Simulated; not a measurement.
# HfAl2O6Cl, r2SCAN: a self-consistent calculation at fixed positions

Program: an electronic-structure code (development build), plane waves with its own PAW datasets. The cell is a known structure type with other elements put in, then strained and with its atoms displaced. It was generated, and needn't be a real material.

## Input

Lengths are in Å, energies in eV and positions fractional. Keys for the starting density, mixing and convergence are left out.

```yaml
crystal:
  lattice:
    - [5.207646, 0.08008, -0.065853]
    - [-2.534472, 4.547844, -0.005888]
    - [-0.092409, -0.062893, 7.238093]
  atoms:
    - { symbol: Hf, position: [0.979492, 0.981858, 0.992907] }
    - { symbol: Al, position: [0.349392, 0.697073, 0.011943] }
    - { symbol: Al, position: [0.648113, 0.339187, 0.013562] }
    - { symbol: O, position: [0.0089, 0.615309, 0.119568] }
    - { symbol: O, position: [0.36028, 0.370716, 0.13648] }
    - { symbol: O, position: [0.633797, 0.027008, 0.149061] }
    - { symbol: O, position: [0.351747, 0.995082, 0.866421] }
    - { symbol: O, position: [0.664272, 0.662849, 0.849069] }
    - { symbol: O, position: [0.02538, 0.325615, 0.850943] }
    - { symbol: Cl, position: [0.007126, 0.00346, 0.481278] }
kpoints:
  mp_grid: { grid: [4, 4, 3], shift: [0.0, 0.0, 0.5] }
magnetization:
  spin_polarized: false
scf:
  occupations: { method: fermi_dirac, width: 0.0126 }
  lower_state_search: "off"
hamiltonian:
  pseudopotentials: { kind: paw }
  xc: r2scan
basis:
  ecutwfc: 500
```

## Result

- Free energy: -21313.2462 eV per cell, -2131.3246 eV per atom (its zero depends on the PAW datasets)
- Energy extrapolated to zero smearing: -21313.2419 eV per cell
- Valence electrons: 75
- k-points at the start of the run: 26
- Spin: not polarised

Electrons near each atom are the smooth valence density's integral over a sphere (radii in Å: Hf 1.40, Al 1.40, O 0.95, Cl 1.28). The spheres may overlap, only waves up to 11 Å⁻¹ are summed, and the values aren't ionic charges.

| Atom | Electrons |
|---|---|
| Hf 1 | 24.38 |
| Al 2 | 3.49 |
| Al 3 | 3.41 |
| O 4 | 5.77 |
| O 5 | 5.70 |
| O 6 | 5.70 |
| O 7 | 5.70 |
| O 8 | 5.72 |
| O 9 | 5.58 |
| Cl 10 | 5.81 |

Long-wave Fourier components of the smooth valence density, as its integral over the cell times exp(-iG·r), in electrons:

| h k l | d, Å | Re | Im |
|---|---|---|---|
| 0 0 1 | 7.236 | 43.6 | 0.69 |
| 1 0 0 | 4.586 | 22.1 | 1.49 |
| 0 1 0 | 4.586 | 22.6 | 1.19 |
| 1 -1 0 | 4.469 | 22.1 | 1.24 |
| 1 0 -1 | 3.928 | 13.2 | -0.23 |
| 0 1 -1 | 3.903 | 14.2 | 0.57 |
| 0 1 1 | 3.845 | 11.4 | 3.38 |
| 1 -1 -1 | 3.825 | 12.7 | -2.88 |
| 1 0 1 | 3.822 | 12.9 | 3.31 |
| 1 -1 1 | 3.780 | 12.1 | 3.31 |
| 0 0 2 | 3.618 | 19.5 | 2.17 |
| 1 0 -2 | 2.883 | 20.7 | -2.00 |
| 0 1 -2 | 2.864 | 20.4 | -2.06 |
| 1 -1 -2 | 2.831 | 19.2 | -6.62 |

This state isn't known to be the ground state.
